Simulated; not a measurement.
# Al4I2Br2, PBEsol: a self-consistent calculation at fixed positions

Program: an electronic-structure code (development build), plane waves with its own PAW datasets. The cell is a known structure type with other elements put in, then strained and with its atoms displaced. It was generated, and needn't be a real material.

## Input

Lengths are in Å, energies in eV and positions fractional. Keys for the starting density, mixing and convergence are left out.

```yaml
crystal:
  lattice:
    - [7.0879, -0.00343, -0.008416]
    - [-0.002104, 4.348683, 0.014046]
    - [-0.008663, 0.023682, 7.334026]
  atoms:
    - { symbol: Al, position: [0.523205, 0.98345, 0.741919] }
    - { symbol: Al, position: [0.995671, 0.517029, 0.756447] }
    - { symbol: Al, position: [0.532502, 0.017655, 0.262081] }
    - { symbol: Al, position: [0.008309, 0.487396, 0.250224] }
    - { symbol: I, position: [0.153013, 0.995362, 0.510871] }
    - { symbol: I, position: [0.347935, 0.469491, 0.987661] }
    - { symbol: Br, position: [0.70052, 0.522948, 0.517737] }
    - { symbol: Br, position: [0.845789, 0.024263, 0.998435] }
kpoints:
  mp_grid: { grid: [3, 4, 3], shift: [0.0, 0.0, 0.0] }
magnetization:
  spin_polarized: false
scf:
  occupations: { method: fermi_dirac }
  lower_state_search: "off"
hamiltonian:
  pseudopotentials: { kind: paw }
  xc: pbesol
basis:
  ecutwfc: 420
```

## Result

- Free energy: -22435.3282 eV per cell, -2804.4160 eV per atom (its zero depends on the PAW datasets)
- Energy extrapolated to zero smearing: -22435.3088 eV per cell
- Valence electrons: 60
- k-points at the start of the run: 19
- Spin: not polarised

Electrons near each atom are the smooth valence density's integral over a sphere (radii in Å: Al 1.40, I 1.40, Br 1.40). The spheres may overlap, only waves up to 11 Å⁻¹ are summed, and the values aren't ionic charges.

| Atom | Electrons |
|---|---|
| Al 1 | 1.71 |
| Al 2 | 1.77 |
| Al 3 | 1.64 |
| Al 4 | 1.70 |
| I 5 | 15.09 |
| I 6 | 15.08 |
| Br 7 | 6.06 |
| Br 8 | 6.03 |

Long-wave Fourier components of the smooth valence density, as its integral over the cell times exp(-iG·r), in electrons:

| h k l | d, Å | Re | Im |
|---|---|---|---|
| 0 0 1 | 7.334 | -0.15 | 2.98 |
| 1 0 0 | 7.088 | 1.56 | -13.7 |
| 1 0 -1 | 5.103 | -12.2 | -0.35 |
| 1 0 1 | 5.091 | -10.1 | -0.85 |
| 0 1 0 | 4.349 | 0.19 | -2.09 |
| 0 1 1 | 3.751 | -16.2 | -4.24 |
| 0 1 -1 | 3.730 | -15.7 | -3.28 |
| 1 -1 0 | 3.708 | 14.8 | -1.41 |
| 1 1 0 | 3.705 | 11.5 | 0.67 |
| 0 0 2 | 3.667 | 27.3 | -0.44 |
| 2 0 0 | 3.544 | -8.89 | 0.75 |
| 1 -1 -1 | 3.318 | 1.54 | 21.5 |
| 1 1 1 | 3.313 | 0.05 | 25.2 |
| 1 1 -1 | 3.301 | -0.48 | 23.5 |

This state isn't known to be the ground state.
